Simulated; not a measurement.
# NdB2Ru3, PBE: a self-consistent calculation at fixed positions

Program: an electronic-structure code (development build), plane waves with its own PAW datasets. The cell is strained, with displaced atoms. It was generated, and needn't be a real material.

## Input

Lengths are in Å, energies in eV and positions fractional. Keys for the starting density, mixing and convergence are left out.

```yaml
crystal:
  lattice:
    - [5.58395, -0.001491, -0.001536]
    - [-2.793267, 4.850302, -0.005487]
    - [-0.000835, -0.003925, 3.046913]
  atoms:
    - { symbol: Nd, position: [0.983727, 0.006846, 0.943127], spin: 3.0 }
    - { symbol: B, position: [0.364901, 0.666022, 0.960475] }
    - { symbol: B, position: [0.675687, 0.343201, 0.007161] }
    - { symbol: Ru, position: [0.545833, 0.001959, 0.559308], spin: -2.0 }
    - { symbol: Ru, position: [0.490865, 0.547405, 0.453177], spin: 2.0 }
    - { symbol: Ru, position: [0.002916, 0.520222, 0.501182], spin: -2.0 }
kpoints:
  mp_grid: { grid: [4, 4, 6], shift: [0.0, 0.0, 0.0] }
magnetization:
  spin_polarized: true
scf:
  occupations: { method: fermi_dirac, width: 0.0544 }
hamiltonian:
  pseudopotentials: { kind: paw }
  xc: pbe
basis:
  ecutwfc: 420
```

## Result

- Free energy: -25279.4782 eV per cell, -4213.2464 eV per atom (its zero depends on the PAW datasets)
- Energy extrapolated to zero smearing: -25279.4467 eV per cell
- Valence electrons: 68
- k-points at the start of the run: 52
- Spin: collinear
- Total spin moment of the cell: about 2.8 μB

Electrons near each atom are the smooth valence density's integral over a sphere (radii in Å: Nd 1.40, B 1.15, Ru 1.40). The spheres may overlap, only waves up to 11 Å⁻¹ are summed, and the values aren't ionic charges. The spin moments are the program's own, from other spheres that don't overlap.

| Atom | Electrons | Spin moment, μB |
|---|---|---|
| Nd 1 | 11.75 | 3.04 |
| B 2 | 3.59 | 0.01 |
| B 3 | 2.90 | 0.01 |
| Ru 4 | 15.58 | -0.15 |
| Ru 5 | 15.80 | -0.09 |
| Ru 6 | 15.37 | -0.18 |

Long-wave Fourier components of the smooth valence density, as its integral over the cell times exp(-iG·r), in electrons:

| h k l | d, Å | Re | Im |
|---|---|---|---|
| 0 1 0 | 4.849 | -4.58 | 4.98 |
| 1 -1 0 | 4.840 | -5.07 | 8.38 |
| 1 0 0 | 4.838 | -4.84 | 4.08 |
| 0 0 1 | 3.047 | -19.2 | 3.49 |
| 1 -2 0 | 2.799 | 1.06 | -0.18 |
| 1 1 0 | 2.797 | -0.55 | 1.81 |
| 2 -1 0 | 2.792 | -1.62 | -8.42 |
| 0 1 -1 | 2.583 | 11.4 | -10.5 |
| 1 0 -1 | 2.580 | 11.7 | -2.19 |
| 1 -1 1 | 2.579 | 11.7 | -6.65 |
| 1 -1 -1 | 2.578 | 12.8 | 0.30 |
| 0 1 1 | 2.577 | 12.4 | 3.55 |
| 1 0 1 | 2.576 | 9.80 | 0.28 |
| 0 2 0 | 2.425 | 25.2 | -6.80 |

This state isn't known to be the ground state. An open f shell has many self-consistent states, and a run often ends in a higher one.
